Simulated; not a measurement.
# SrAs2Cu4, PBE: a self-consistent calculation at fixed positions

Program: an electronic-structure code (development build), plane waves with its own PAW datasets. The cell is a slab in vacuum. It was generated, and needn't be a real material.

## Input

Lengths are in Å, energies in eV and positions fractional. Keys for the starting density, mixing and convergence are left out.

```yaml
crystal:
  lattice:
    - [4.149, 0.0, 0.0]
    - [2.214506, -3.646439, 0.0]
    - [0.0, 0.0, 19.31179]
  atoms:
    - { symbol: Sr, position: [0.899361, 0.816477, 0.147038] }
    - { symbol: As, position: [0.205186, 0.211147, 0.047322] }
    - { symbol: As, position: [0.634812, 0.434206, 0.255403] }
    - { symbol: Cu, position: [0.013117, 0.697566, 0.320822] }
    - { symbol: Cu, position: [0.674563, 0.362271, 0.385144] }
    - { symbol: Cu, position: [0.331703, 0.075596, 0.277422] }
    - { symbol: Cu, position: [0.559747, 0.532144, 0.025969] }
kpoints:
  mp_grid: { grid: [5, 5, 1], shift: [0.5, 0.0, 0.0] }
magnetization:
  spin_polarized: false
scf:
  occupations: { method: fermi_dirac }
  lower_state_search: "off"
hamiltonian:
  pseudopotentials: { kind: paw }
  xc: pbe
basis:
  ecutwfc: 420
```

## Result

- Free energy: -39756.6346 eV per cell, -5679.5192 eV per atom (its zero depends on the PAW datasets)
- Energy extrapolated to zero smearing: -39756.5576 eV per cell
- Valence electrons: 116
- k-points at the start of the run: 13
- Spin: not polarised

Electrons near each atom are the smooth valence density's integral over a sphere (radii in Å: Sr 1.40, As 1.40, Cu 1.40). The spheres may overlap, only waves up to 11 Å⁻¹ are summed, and the values aren't ionic charges.

| Atom | Electrons |
|---|---|
| Sr 1 | 8.11 |
| As 2 | 14.15 |
| As 3 | 14.26 |
| Cu 4 | 18.51 |
| Cu 5 | 18.14 |
| Cu 6 | 18.71 |
| Cu 7 | 18.45 |

Long-wave Fourier components of the smooth valence density, as its integral over the cell times exp(-iG·r), in electrons:

| h k l | d, Å | Re | Im |
|---|---|---|---|
| 0 0 1 | 19.312 | 12.7 | -78.0 |
| 0 0 2 | 9.656 | -14.0 | 17.1 |
| 0 0 3 | 6.437 | 54.1 | -3.50 |
| 0 0 4 | 4.828 | 17.8 | -43.2 |
| 0 0 5 | 3.862 | -1.22 | -22.1 |
| 1 1 0 | 3.665 | 10.6 | -10.4 |
| 0 1 0 | 3.646 | -21.8 | -11.4 |
| 1 1 1 | 3.601 | -5.50 | -14.9 |
| 1 1 -1 | 3.601 | -4.43 | -10.5 |
| 0 1 1 | 3.583 | -8.05 | 7.29 |
| 0 1 -1 | 3.583 | 1.28 | -8.02 |
| 1 0 0 | 3.546 | -13.4 | 5.50 |
| 1 0 1 | 3.488 | -5.10 | -6.85 |
| 1 0 -1 | 3.488 | -11.6 | -13.8 |

This state isn't known to be the ground state.
